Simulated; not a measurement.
# Ba4Mo2Cu12Mg2, a composed functional: a self-consistent calculation at fixed positions

Program: an electronic-structure code (development build), plane waves with its own PAW datasets. The cell is disordered. It was generated, and needn't be a real material.

## Input

Lengths are in Å, energies in eV and positions fractional. Keys for the starting density, mixing and convergence are left out.

```yaml
crystal:
  lattice:
    - [7.902724, 0.100382, 0.880979]
    - [1.43985, 6.035405, -3.014162]
    - [0.569972, 0.402136, 7.131863]
  atoms:
    - { symbol: Ba, position: [0.722805, 0.401322, 0.644124] }
    - { symbol: Ba, position: [0.536036, 0.837516, 0.076551] }
    - { symbol: Ba, position: [0.230483, 0.651668, 0.283194] }
    - { symbol: Ba, position: [0.771624, 0.902235, 0.59141] }
    - { symbol: Mo, position: [0.399572, 0.89761, 0.727084] }
    - { symbol: Mo, position: [0.582167, 0.619288, 0.354078] }
    - { symbol: Cu, position: [0.206878, 0.222539, 0.305247] }
    - { symbol: Cu, position: [0.360292, 0.091021, 0.501795] }
    - { symbol: Cu, position: [0.481807, 0.292617, 0.321996] }
    - { symbol: Cu, position: [0.556428, 0.271914, 0.944849] }
    - { symbol: Cu, position: [0.366216, 0.403381, 0.779454] }
    - { symbol: Cu, position: [0.948694, 0.465871, 0.337469] }
    - { symbol: Cu, position: [0.978493, 0.547293, 0.046627] }
    - { symbol: Cu, position: [0.050516, 0.091422, 0.520715] }
    - { symbol: Cu, position: [0.895324, 0.967264, 0.224706] }
    - { symbol: Cu, position: [0.188603, 0.911017, 0.036941] }
    - { symbol: Cu, position: [0.0885, 0.616708, 0.757882] }
    - { symbol: Cu, position: [0.211706, 0.254425, 0.989903] }
    - { symbol: Mg, position: [0.81128, 0.292431, 0.075986] }
    - { symbol: Mg, position: [0.039633, 0.984607, 0.802365] }
kpoints:
  mp_grid: { grid: [3, 3, 3], shift: [0.0, 0.5, 0.0] }
magnetization:
  spin_polarized: false
scf:
  occupations: { method: fermi_dirac, width: 0.0179 }
  lower_state_search: "off"
hamiltonian:
  pseudopotentials: { kind: paw }
  xc: { exchange: { pbe: 0.89, rpw86: 0.11 }, correlation: lyp }
basis:
  ecutwfc: 420
```

## Result

- Free energy: -117100.3672 eV per cell, -5855.0184 eV per atom (its zero depends on the PAW datasets)
- Energy extrapolated to zero smearing: -117100.3597 eV per cell
- Valence electrons: 316
- k-points at the start of the run: 14
- Spin: not polarised

Electrons near each atom are the smooth valence density's integral over a sphere (radii in Å: Ba 1.40, Mo 1.40, Cu 1.40, Mg 1.40). The spheres may overlap, only waves up to 11 Å⁻¹ are summed, and the values aren't ionic charges.

| Atom | Electrons |
|---|---|
| Ba 1 | 7.58 |
| Ba 2 | 7.63 |
| Ba 3 | 7.64 |
| Ba 4 | 7.67 |
| Mo 5 | 12.80 |
| Mo 6 | 12.86 |
| Cu 7 | 18.92 |
| Cu 8 | 18.84 |
| Cu 9 | 18.73 |
| Cu 10 | 18.70 |
| Cu 11 | 18.62 |
| Cu 12 | 18.84 |
| Cu 13 | 18.74 |
| Cu 14 | 18.78 |
| Cu 15 | 18.52 |
| Cu 16 | 18.90 |
| Cu 17 | 18.47 |
| Cu 18 | 18.91 |
| Mg 19 | 9.45 |
| Mg 20 | 9.48 |

Long-wave Fourier components of the smooth valence density, as its integral over the cell times exp(-iG·r), in electrons:

| h k l | d, Å | Re | Im |
|---|---|---|---|
| 1 0 0 | 7.532 | 23.4 | -56.0 |
| 0 0 1 | 6.401 | 13.0 | -23.9 |
| 0 1 0 | 6.185 | 2.57 | -52.7 |
| 0 1 -1 | 5.814 | -0.05 | 2.61 |
| 1 0 1 | 5.718 | 29.7 | -22.5 |
| 1 1 0 | 5.550 | -19.2 | 5.79 |
| 1 -1 1 | 4.609 | -22.3 | -26.9 |
| 1 1 -1 | 4.595 | 29.9 | 9.27 |
| 1 0 -1 | 4.324 | -7.58 | 9.98 |
| 1 -1 0 | 4.261 | 23.2 | -46.7 |
| 1 1 1 | 3.881 | -10.1 | 36.4 |
| 2 0 0 | 3.766 | 35.2 | 2.48 |
| 0 1 1 | 3.739 | -33.6 | 2.14 |
| 2 0 1 | 3.726 | -1.15 | -26.6 |

This state isn't known to be the ground state.
